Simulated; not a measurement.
# Na5SCoO2, a composed functional: a self-consistent calculation at fixed positions

Program: an electronic-structure code (development build), plane waves with its own PAW datasets. The cell is a slab in vacuum. It was generated, and needn't be a real material.

## Input

Lengths are in Å, energies in eV and positions fractional. Keys for the starting density, mixing and convergence are left out.

```yaml
crystal:
  lattice:
    - [4.592732, 0.0, 0.0]
    - [-0.281475, 9.227817, 0.0]
    - [0.0, 0.0, 20.0347897]
  atoms:
    - { symbol: Na, position: [0.006654, 0.533334, 0.424262] }
    - { symbol: S, position: [0.509722, 0.661121, 0.52152436] }
    - { symbol: Na, position: [0.504184, 0.3516, 0.47069255] }
    - { symbol: Na, position: [0.052501, 0.480525, 0.57226904] }
    - { symbol: Na, position: [0.523587, 0.972494, 0.575738] }
    - { symbol: Na, position: [0.006055, 0.838461, 0.4735322] }
    - { symbol: Co, position: [0.021582, 0.152094, 0.5238862] }
    - { symbol: O, position: [0.007244, 0.325042, 0.47974314] }
    - { symbol: O, position: [0.054408, 0.996892, 0.56728397] }
kpoints:
  mp_grid: { grid: [4, 2, 1], shift: [0.5, 0.0, 0.0] }
magnetization:
  spin_polarized: false
scf:
  occupations: { method: fermi_dirac }
  lower_state_search: "off"
hamiltonian:
  pseudopotentials: { kind: paw }
  xc: { exchange: rpbe, correlation: none }
efield:
  axis: 3
  dipole_correction: true
basis:
  ecutwfc: 420
```

## Result

- Free energy: -14504.0243 eV per cell, -1611.5583 eV per atom (its zero depends on the PAW datasets)
- Energy extrapolated to zero smearing: -14503.8554 eV per cell
- Valence electrons: 80
- k-points at the start of the run: 4
- Spin: not polarised

Electrons near each atom are the smooth valence density's integral over a sphere (radii in Å: Na 1.40, S 1.32, Co 1.39, O 0.95). The spheres may overlap, only waves up to 11 Å⁻¹ are summed, and the values aren't ionic charges.

| Atom | Electrons |
|---|---|
| Na 1 | 8.28 |
| S 2 | 5.18 |
| Na 3 | 8.33 |
| Na 4 | 8.24 |
| Na 5 | 8.31 |
| Na 6 | 8.24 |
| Co 7 | 17.35 |
| O 8 | 5.62 |
| O 9 | 5.64 |

Long-wave Fourier components of the smooth valence density, as its integral over the cell times exp(-iG·r), in electrons:

| h k l | d, Å | Re | Im |
|---|---|---|---|
| 0 0 1 | 20.035 | -75.3 | 5.84 |
| 0 0 2 | 10.017 | 62.5 | -10.3 |
| 0 1 0 | 9.228 | 0.78 | -11.1 |
| 0 1 1 | 8.382 | 0.04 | 19.1 |
| 0 1 -1 | 8.382 | -2.18 | 3.30 |
| 0 1 2 | 6.787 | -0.26 | -25.4 |
| 0 1 -2 | 6.787 | 3.87 | 2.73 |
| 0 0 3 | 6.678 | -44.7 | 12.3 |
| 0 1 3 | 5.410 | 0.08 | 28.7 |
| 0 1 -3 | 5.410 | -5.54 | -5.99 |
| 0 0 4 | 5.009 | 25.8 | -11.3 |
| 0 2 0 | 4.614 | 11.1 | 1.96 |
| 1 0 0 | 4.591 | 28.0 | -5.54 |
| 0 2 1 | 4.496 | -6.41 | 4.01 |

This state isn't known to be the ground state.
